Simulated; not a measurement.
# Ir6Sn5Si2, r2SCAN: a self-consistent calculation at fixed positions

Program: an electronic-structure code (development build), plane waves with its own PAW datasets. The cell is a known structure type with other elements put in, at an estimated volume. It was generated, and needn't be a real material.

## Input

Lengths are in Å, energies in eV and positions fractional. Keys for the starting density, mixing and convergence are left out.

```yaml
crystal:
  lattice:
    - [6.69755751, 0.0, 0.0]
    - [-3.34877925, 5.80025727, 0.0]
    - [0.0, 0.0, 5.6834267]
  atoms:
    - { symbol: Ir, position: [0.2551, 0.0, 0.2545] }
    - { symbol: Ir, position: [0.7449, 0.7449, 0.7455] }
    - { symbol: Ir, position: [0.0, 0.2551, 0.2545] }
    - { symbol: Ir, position: [0.2551, 0.0, 0.7455] }
    - { symbol: Ir, position: [0.7449, 0.7449, 0.2545] }
    - { symbol: Ir, position: [0.0, 0.2551, 0.7455] }
    - { symbol: Sn, position: [0.3333, 0.6667, 0.5] }
    - { symbol: Sn, position: [0.6667, 0.3333, 0.5] }
    - { symbol: Sn, position: [0.0, 0.5968, 0.0] }
    - { symbol: Sn, position: [0.5968, 0.0, 0.0] }
    - { symbol: Sn, position: [0.4032, 0.4032, 0.0] }
    - { symbol: Si, position: [0.0, 0.0, 0.0] }
    - { symbol: Si, position: [0.0, 0.0, 0.5] }
kpoints:
  mp_grid: { grid: [3, 3, 3], shift: [0.0, 0.0, 0.0] }
magnetization:
  spin_polarized: false
scf:
  occupations: { method: fermi_dirac }
  lower_state_search: "off"
hamiltonian:
  pseudopotentials: { kind: paw }
  xc: r2scan
basis:
  ecutwfc: 500
```

## Result

- Free energy: -103165.1227 eV per cell, -7935.7787 eV per atom (its zero depends on the PAW datasets)
- Energy extrapolated to zero smearing: -103165.0519 eV per cell
- Valence electrons: 180
- k-points at the start of the run: 8
- Spin: not polarised

Electrons near each atom are the smooth valence density's integral over a sphere (radii in Å: Ir 1.40, Sn 1.40, Si 1.40). The spheres may overlap, only waves up to 11 Å⁻¹ are summed, and the values aren't ionic charges.

| Atom | Electrons |
|---|---|
| Ir 1 | 16.48 |
| Ir 2 | 16.48 |
| Ir 3 | 16.48 |
| Ir 4 | 16.48 |
| Ir 5 | 16.48 |
| Ir 6 | 16.48 |
| Sn 7 | 12.21 |
| Sn 8 | 12.21 |
| Sn 9 | 12.41 |
| Sn 10 | 12.41 |
| Sn 11 | 12.41 |
| Si 12 | 5.68 |
| Si 13 | 5.73 |

Long-wave Fourier components of the smooth valence density, as its integral over the cell times exp(-iG·r), in electrons:

| h k l | d, Å | Re | Im |
|---|---|---|---|
| 0 1 0 | 5.800 | 13.8 | 0.00 |
| 1 0 0 | 5.800 | 13.8 | 0.00 |
| 1 -1 0 | 5.800 | 13.8 | 0.00 |
| 0 0 1 | 5.683 | 9.09 | 0.00 |
| 0 1 1 | 4.059 | 2.98 | 0.00 |
| 0 1 -1 | 4.059 | 2.98 | 0.00 |
| 1 0 1 | 4.059 | 2.98 | 0.00 |
| 1 0 -1 | 4.059 | 2.98 | 0.00 |
| 1 -1 1 | 4.059 | 2.99 | 0.00 |
| 1 -1 -1 | 4.059 | 2.99 | 0.00 |
| 1 1 0 | 3.349 | -14.3 | -27.0 |
| 1 -2 0 | 3.349 | -14.3 | -27.0 |
| 2 -1 0 | 3.349 | -14.3 | 27.0 |
| 0 2 0 | 2.900 | -11.8 | 0.00 |

This state isn't known to be the ground state.
